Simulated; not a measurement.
# Rb3Bi6Tl, r2SCAN: a self-consistent calculation at fixed positions

Program: an electronic-structure code (development build), plane waves with its own PAW datasets. The cell is a known structure type with other elements put in, then strained and with its atoms displaced. It was generated, and needn't be a real material.

## Input

Lengths are in Å, energies in eV and positions fractional. Keys for the starting density, mixing and convergence are left out.

```yaml
crystal:
  lattice:
    - [0.082483, 7.853347, -0.115186]
    - [7.806144, 0.082483, 0.015645]
    - [3.933017, 4.051085, -5.561203]
  atoms:
    - { symbol: Rb, position: [0.511659, 0.513858, 0.981512] }
    - { symbol: Bi, position: [0.211505, 0.208508, 0.576345] }
    - { symbol: Bi, position: [0.786952, 0.784663, 0.420613] }
    - { symbol: Rb, position: [0.742663, 0.244149, 0.516026] }
    - { symbol: Rb, position: [0.268503, 0.755817, 0.481414] }
    - { symbol: Bi, position: [0.004962, 0.291064, 0.999982] }
    - { symbol: Bi, position: [0.289639, 0.987808, 0.006329] }
    - { symbol: Bi, position: [0.989852, 0.698483, 0.012225] }
    - { symbol: Bi, position: [0.717981, 0.002713, 0.990592] }
    - { symbol: Tl, position: [0.00241, 0.015056, 0.989029] }
kpoints:
  mp_grid: { grid: [3, 3, 3], shift: [0.5, 0.0, 0.5] }
magnetization:
  spin_polarized: false
scf:
  occupations: { method: fermi_dirac }
  lower_state_search: "off"
hamiltonian:
  pseudopotentials: { kind: paw }
  xc: r2scan
basis:
  ecutwfc: 500
```

## Result

- Free energy: -95737.3088 eV per cell, -9573.7309 eV per atom (its zero depends on the PAW datasets)
- Energy extrapolated to zero smearing: -95737.2255 eV per cell
- Valence electrons: 130
- k-points at the start of the run: 14
- Spin: not polarised

Electrons near each atom are the smooth valence density's integral over a sphere (radii in Å: Rb 1.40, Bi 1.40, Tl 1.40). The spheres may overlap, only waves up to 11 Å⁻¹ are summed, and the values aren't ionic charges.

| Atom | Electrons |
|---|---|
| Rb 1 | 7.49 |
| Bi 2 | 13.25 |
| Bi 3 | 13.16 |
| Rb 4 | 7.57 |
| Rb 5 | 7.56 |
| Bi 6 | 13.38 |
| Bi 7 | 13.25 |
| Bi 8 | 13.16 |
| Bi 9 | 13.37 |
| Tl 10 | 13.40 |

Long-wave Fourier components of the smooth valence density, as its integral over the cell times exp(-iG·r), in electrons:

| h k l | d, Å | Re | Im |
|---|---|---|---|
| 1 0 1 | 6.485 | 28.4 | -0.07 |
| 0 1 0 | 6.383 | 28.5 | 0.21 |
| 0 1 1 | 6.356 | 30.2 | 0.75 |
| 1 0 0 | 6.305 | 28.3 | 0.96 |
| 1 1 1 | 5.594 | 15.2 | 0.33 |
| 0 0 1 | 5.510 | 30.5 | 0.48 |
| 1 -1 0 | 5.477 | 15.3 | 1.46 |
| 1 1 2 | 3.961 | -3.39 | -0.39 |
| 1 -1 1 | 3.932 | -4.84 | 2.40 |
| 2 0 1 | 3.925 | 47.3 | 0.44 |
| 0 2 1 | 3.902 | 47.5 | 0.74 |
| 1 1 0 | 3.890 | -3.30 | -3.01 |
| 1 -1 -1 | 3.838 | -1.44 | -0.25 |
| 2 1 2 | 3.392 | -13.4 | 0.37 |

This state isn't known to be the ground state.
